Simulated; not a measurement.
# C2SrGa2, a composed functional: a self-consistent calculation at fixed positions

Program: an electronic-structure code (development build), plane waves with its own PAW datasets. The cell is a known structure type with other elements put in, at an estimated volume. It was generated, and needn't be a real material.

## Input

Lengths are in Å, energies in eV and positions fractional. Keys for the starting density, mixing and convergence are left out.

```yaml
crystal:
  lattice:
    - [2.199236, 3.809186, 0.0]
    - [-2.199236, 3.809186, 0.0]
    - [0.0, 0.0, 4.758326]
  atoms:
    - { symbol: C, position: [0.3333, 0.3334, 0.1232] }
    - { symbol: C, position: [0.6667, 0.6666, 0.8768] }
    - { symbol: Sr, position: [0.0, 0.0, 0.0] }
    - { symbol: Ga, position: [0.3333, 0.3334, 0.468] }
    - { symbol: Ga, position: [0.6667, 0.6666, 0.532] }
kpoints:
  mp_grid: { grid: [3, 3, 3], shift: [0, 0, 0] }
magnetization:
  spin_polarized: false
scf:
  occupations: { method: fermi_dirac, width: 0.0344 }
hamiltonian:
  pseudopotentials: { kind: paw }
  xc:
    exchange: pbe
    correlation: pbe
    exx: { coeff: 0.482, omega: 0.329 }
basis:
  ecutwfc: 420
```

## Result

The hybrid ran on the mesh above. Its free energy and density were then corrected to a 5×5×4 mesh, by adding the change that a PBE run showed between the two meshes.

- Free energy: -11608.6933 eV per cell, -2321.7387 eV per atom (its zero depends on the PAW datasets)
- Valence electrons: 44
- k-points at the start of the run: 10
- Spin: not polarised

Electrons near each atom are the smooth valence density's integral over a sphere (radii in Å: C 1.06, Sr 1.40, Ga 1.40). The spheres may overlap, only waves up to 11 Å⁻¹ are summed, and the values aren't ionic charges.

| Atom | Electrons |
|---|---|
| C 1 | 3.74 |
| C 2 | 3.74 |
| Sr 3 | 8.22 |
| Ga 4 | 12.83 |
| Ga 5 | 12.83 |

Long-wave Fourier components of the smooth valence density, as its integral over the cell times exp(-iG·r), in electrons:

| h k l | d, Å | Re | Im |
|---|---|---|---|
| 0 0 1 | 4.758 | -9.60 | 0.00 |
| 0 1 0 | 3.809 | -7.22 | 0.00 |
| 1 0 0 | 3.809 | -7.21 | 0.00 |
| 1 1 0 | 3.809 | -7.21 | 0.00 |
| 0 1 1 | 2.974 | 5.71 | 0.00 |
| 0 1 -1 | 2.974 | 17.8 | 0.00 |
| 1 0 1 | 2.974 | 5.70 | 0.00 |
| 1 0 -1 | 2.974 | 17.9 | 0.00 |
| 1 1 1 | 2.974 | 17.9 | 0.00 |
| 1 1 -1 | 2.974 | 5.70 | 0.00 |
| 0 0 2 | 2.379 | 17.8 | 0.00 |
| 1 2 0 | 2.199 | 20.5 | 0.00 |
| 1 -1 0 | 2.199 | 20.5 | 0.00 |
| 2 1 0 | 2.199 | 20.5 | 0.00 |

This state isn't known to be the ground state.
